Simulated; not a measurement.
# Nb2S2C, PBE: a self-consistent calculation at fixed positions

Program: an electronic-structure code (development build), plane waves with its own PAW datasets. The cell is strained, with displaced atoms. It was generated, and needn't be a real material.

## Input

Lengths are in Å, energies in eV and positions fractional. Keys for the starting density, mixing and convergence are left out.

```yaml
crystal:
  lattice:
    - [3.356787, 0.008071, -0.016759]
    - [-1.671404, 2.923846, -0.004095]
    - [-0.043817, -0.03766, 8.727251]
  atoms:
    - { symbol: Nb, position: [0.309356, 0.63246, 0.136076], spin: 1, spin_axis: [-0.72528, -0.56135, 0.39857] }
    - { symbol: Nb, position: [0.705661, 0.327213, 0.84637], spin: 1, spin_axis: [-0.44748, -0.46305, 0.76508] }
    - { symbol: S, position: [0.395457, 0.699339, 0.666402] }
    - { symbol: S, position: [0.542444, 0.305553, 0.32814] }
    - { symbol: C, position: [0.007269, 0.051146, 0.991903] }
kpoints:
  mp_grid: { grid: [6, 6, 2], shift: [0.0, 0.5, 0.5] }
magnetization:
  noncollinear: true
  spin_orbit: false
scf:
  occupations: { method: fermi_dirac }
hamiltonian:
  pseudopotentials: { kind: paw }
  xc: pbe
basis:
  ecutwfc: 420
```

## Result

- Free energy: -11163.1492 eV per cell, -2232.6298 eV per atom (its zero depends on the PAW datasets)
- Energy extrapolated to zero smearing: -11163.1215 eV per cell
- Valence electrons: 42
- k-points at the start of the run: 36
- Spin: spinor wavefunctions, with every site's spin moment under 0.01 μB

Electrons near each atom are the smooth valence density's integral over a sphere (radii in Å: Nb 1.40, S 1.32, C 1.06). The spheres may overlap, only waves up to 11 Å⁻¹ are summed, and the values aren't ionic charges.

| Atom | Electrons |
|---|---|
| Nb 1 | 11.42 |
| Nb 2 | 11.45 |
| S 3 | 5.40 |
| S 4 | 5.35 |
| C 5 | 3.86 |

Long-wave Fourier components of the smooth valence density, as its integral over the cell times exp(-iG·r), in electrons:

| h k l | d, Å | Re | Im |
|---|---|---|---|
| 0 0 1 | 8.727 | 12.9 | 0.90 |
| 0 0 2 | 4.363 | -5.65 | -0.32 |
| 0 1 0 | 2.928 | -6.92 | -1.68 |
| 1 0 0 | 2.918 | -6.25 | -0.78 |
| 0 0 3 | 2.909 | -4.50 | -1.36 |
| 1 -1 0 | 2.906 | -5.97 | 1.85 |
| 0 1 -1 | 2.783 | -5.75 | -1.89 |
| 1 0 -1 | 2.778 | 9.11 | -0.89 |
| 0 1 1 | 2.769 | 2.56 | 0.05 |
| 1 -1 -1 | 2.761 | -5.66 | 4.14 |
| 1 0 1 | 2.757 | -5.77 | 0.69 |
| 1 -1 1 | 2.754 | 1.81 | -0.56 |
| 0 1 -2 | 2.441 | -7.13 | -0.80 |
| 1 0 -2 | 2.440 | 14.9 | -1.42 |

This state isn't known to be the ground state.
